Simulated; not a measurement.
# W2Ge4, a composed functional: a self-consistent calculation at fixed positions

Program: an electronic-structure code (development build), plane waves with its own PAW datasets. The cell is disordered. It was generated, and needn't be a real material.

## Input

Lengths are in Å, energies in eV and positions fractional. Keys for the starting density, mixing and convergence are left out.

```yaml
crystal:
  lattice:
    - [4.50367, -1.114246, -0.525264]
    - [1.367204, 4.249385, 0.114408]
    - [0.092132, -1.003765, 5.160398]
  atoms:
    - { symbol: W, position: [0.339701, 0.888991, 0.187632] }
    - { symbol: W, position: [0.880248, 0.592652, 0.362111] }
    - { symbol: Ge, position: [0.763659, 0.730494, 0.855615] }
    - { symbol: Ge, position: [0.403909, 0.406041, 0.523877] }
    - { symbol: Ge, position: [0.62534, 0.260936, 0.960789] }
    - { symbol: Ge, position: [0.265368, 0.963913, 0.695583] }
kpoints:
  mp_grid: { grid: [4, 4, 4], shift: [0.0, 0.0, 0.0] }
magnetization:
  spin_polarized: false
scf:
  occupations: { method: gaussian, width: 0.0815 }
  lower_state_search: "off"
hamiltonian:
  pseudopotentials: { kind: paw }
  xc: { exchange: r2scan, correlation: pbesol }
basis:
  ecutwfc: 500
```

## Result

- Free energy: -38045.6970 eV per cell, -6340.9495 eV per atom (its zero depends on the PAW datasets)
- Energy extrapolated to zero smearing: -38045.6913 eV per cell
- Valence electrons: 84
- k-points at the start of the run: 36
- Spin: not polarised

Electrons near each atom are the smooth valence density's integral over a sphere (radii in Å: W 1.40, Ge 1.40). The spheres may overlap, only waves up to 11 Å⁻¹ are summed, and the values aren't ionic charges.

| Atom | Electrons |
|---|---|
| W 1 | 12.35 |
| W 2 | 12.30 |
| Ge 3 | 13.36 |
| Ge 4 | 13.35 |
| Ge 5 | 13.37 |
| Ge 6 | 13.27 |

Long-wave Fourier components of the smooth valence density, as its integral over the cell times exp(-iG·r), in electrons:

| h k l | d, Å | Re | Im |
|---|---|---|---|
| 0 0 1 | 5.194 | 0.22 | 6.94 |
| 1 0 0 | 4.656 | -16.0 | -0.02 |
| 0 1 0 | 4.406 | -1.24 | 8.25 |
| 0 1 -1 | 3.637 | 9.29 | -6.32 |
| 1 0 -1 | 3.535 | -1.98 | 20.3 |
| 1 0 1 | 3.402 | -4.90 | 12.5 |
| 1 1 0 | 3.299 | -4.39 | -3.65 |
| 0 1 1 | 3.138 | 11.1 | 6.45 |
| 1 -1 0 | 3.110 | 0.83 | -28.4 |
| 1 1 -1 | 2.977 | 3.34 | -2.17 |
| 1 -1 1 | 2.767 | -5.26 | 9.52 |
| 1 1 1 | 2.625 | 1.10 | -1.41 |
| 0 0 2 | 2.597 | 2.02 | 6.31 |
| 1 -1 -1 | 2.580 | -14.2 | -12.1 |

This state isn't known to be the ground state.
